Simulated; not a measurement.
# CaSi2Ni2, PBE: a self-consistent calculation at fixed positions

Program: an electronic-structure code (development build), plane waves with its own PAW datasets. The cell is a known structure type with other elements put in, at an estimated volume. It was generated, and needn't be a real material.

## Input

Lengths are in Å, energies in eV and positions fractional. Keys for the starting density, mixing and convergence are left out.

```yaml
crystal:
  lattice:
    - [0.0, 3.87144, 0.0]
    - [3.87144, 0.0, 0.0]
    - [1.93572, 1.93572, -4.996738]
  atoms:
    - { symbol: Ca, position: [0.0, 0.0, 0.0] }
    - { symbol: Si, position: [0.38, 0.38, 0.24] }
    - { symbol: Si, position: [0.62, 0.62, 0.76] }
    - { symbol: Ni, position: [0.75, 0.25, 0.5] }
    - { symbol: Ni, position: [0.25, 0.75, 0.5] }
kpoints:
  mp_grid: { grid: [5, 5, 4], shift: [0.0, 0.0, 0.5] }
magnetization:
  spin_polarized: false
scf:
  occupations: { method: fermi_dirac, width: 0.0518 }
  lower_state_search: "off"
hamiltonian:
  pseudopotentials: { kind: paw }
  xc: pbe
basis:
  ecutwfc: 420
```

## Result

- Free energy: -14771.0358 eV per cell, -2954.2072 eV per atom (its zero depends on the PAW datasets)
- Energy extrapolated to zero smearing: -14771.0228 eV per cell
- Valence electrons: 54
- k-points at the start of the run: 30
- Spin: not polarised

Electrons near each atom are the smooth valence density's integral over a sphere (radii in Å: Ca 1.40, Si 1.40, Ni 1.38). The spheres may overlap, only waves up to 11 Å⁻¹ are summed, and the values aren't ionic charges.

| Atom | Electrons |
|---|---|
| Ca 1 | 8.63 |
| Si 2 | 3.70 |
| Si 3 | 3.70 |
| Ni 4 | 17.94 |
| Ni 5 | 17.94 |

Long-wave Fourier components of the smooth valence density, as its integral over the cell times exp(-iG·r), in electrons:

| h k l | d, Å | Re | Im |
|---|---|---|---|
| 0 0 1 | 4.997 | -24.2 | 0.00 |
| 0 1 0 | 3.610 | 4.07 | 0.00 |
| 0 1 1 | 3.610 | 4.07 | 0.00 |
| 1 0 0 | 3.610 | 4.07 | 0.00 |
| 1 0 1 | 3.610 | 4.07 | 0.00 |
| 1 1 1 | 2.737 | -19.2 | 0.00 |
| 1 -1 0 | 2.737 | -19.2 | 0.00 |
| 0 1 2 | 2.525 | 5.49 | 0.00 |
| 0 1 -1 | 2.525 | 5.49 | 0.00 |
| 1 0 2 | 2.525 | 5.49 | 0.00 |
| 1 0 -1 | 2.525 | 5.49 | 0.00 |
| 0 0 2 | 2.498 | 28.1 | 0.00 |
| 1 1 0 | 2.401 | 28.5 | 0.00 |
| 1 1 2 | 2.401 | 28.5 | 0.00 |

This state isn't known to be the ground state.
